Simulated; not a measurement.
# La2Ge2Ir2, a composed functional: a self-consistent calculation at fixed positions

Program: an electronic-structure code (development build), plane waves with its own PAW datasets. The cell is a known structure type with other elements put in, then strained and with its atoms displaced. It was generated, and needn't be a real material.

## Input

Lengths are in Å, energies in eV and positions fractional. Keys for the starting density, mixing and convergence are left out.

```yaml
crystal:
  lattice:
    - [-0.001623, 4.317699, -0.002563]
    - [4.322339, -0.001623, -0.016984]
    - [2.189397, 2.162421, -7.416628]
  atoms:
    - { symbol: La, position: [0.971538, 0.996977, 0.001884] }
    - { symbol: La, position: [0.785691, 0.281871, 0.48396] }
    - { symbol: Ge, position: [0.376738, 0.406777, 0.131895] }
    - { symbol: Ge, position: [0.184562, 0.707945, 0.651762] }
    - { symbol: Ir, position: [0.622707, 0.548066, 0.814008] }
    - { symbol: Ir, position: [0.342255, 0.824347, 0.333092] }
kpoints:
  mp_grid: { grid: [4, 4, 3], shift: [0.0, 0.5, 0.0] }
magnetization:
  spin_polarized: false
scf:
  occupations: { method: gaussian, width: 0.0839 }
  lower_state_search: "off"
hamiltonian:
  pseudopotentials: { kind: paw }
  xc:
    exchange: { pbe: { weight: 1.0, kappa: 0.826, mu: 0.1125 } }
    correlation: lda
basis:
  ecutwfc: 420
```

## Result

- Free energy: -44678.4868 eV per cell, -7446.4145 eV per atom (its zero depends on the PAW datasets)
- Energy extrapolated to zero smearing: -44678.4797 eV per cell
- Valence electrons: 84
- k-points at the start of the run: 24
- Spin: not polarised

Electrons near each atom are the smooth valence density's integral over a sphere (radii in Å: La 1.40, Ge 1.40, Ir 1.40). The spheres may overlap, only waves up to 11 Å⁻¹ are summed, and the values aren't ionic charges.

| Atom | Electrons |
|---|---|
| La 1 | 8.22 |
| La 2 | 8.22 |
| Ge 3 | 13.25 |
| Ge 4 | 13.36 |
| Ir 5 | 16.10 |
| Ir 6 | 16.06 |

Long-wave Fourier components of the smooth valence density, as its integral over the cell times exp(-iG·r), in electrons:

| h k l | d, Å | Re | Im |
|---|---|---|---|
| 0 0 1 | 7.407 | -0.35 | 0.82 |
| 0 1 1 | 4.158 | -12.6 | -20.3 |
| 1 0 1 | 4.146 | -17.7 | 11.7 |
| 1 0 0 | 4.144 | -12.3 | -12.9 |
| 0 1 0 | 4.141 | -13.9 | 13.9 |
| 0 0 2 | 3.703 | -7.94 | -1.01 |
| 0 1 2 | 3.265 | 3.90 | -6.76 |
| 1 0 2 | 3.252 | -1.21 | 0.97 |
| 1 0 -1 | 3.248 | 8.19 | -2.04 |
| 0 1 -1 | 3.240 | 1.99 | 1.04 |
| 1 -1 0 | 3.056 | -1.19 | -2.30 |
| 1 1 1 | 3.054 | -0.91 | 10.7 |
| 1 -1 -1 | 2.830 | 19.4 | -1.46 |
| 1 1 2 | 2.829 | 26.6 | 5.32 |

This state isn't known to be the ground state.
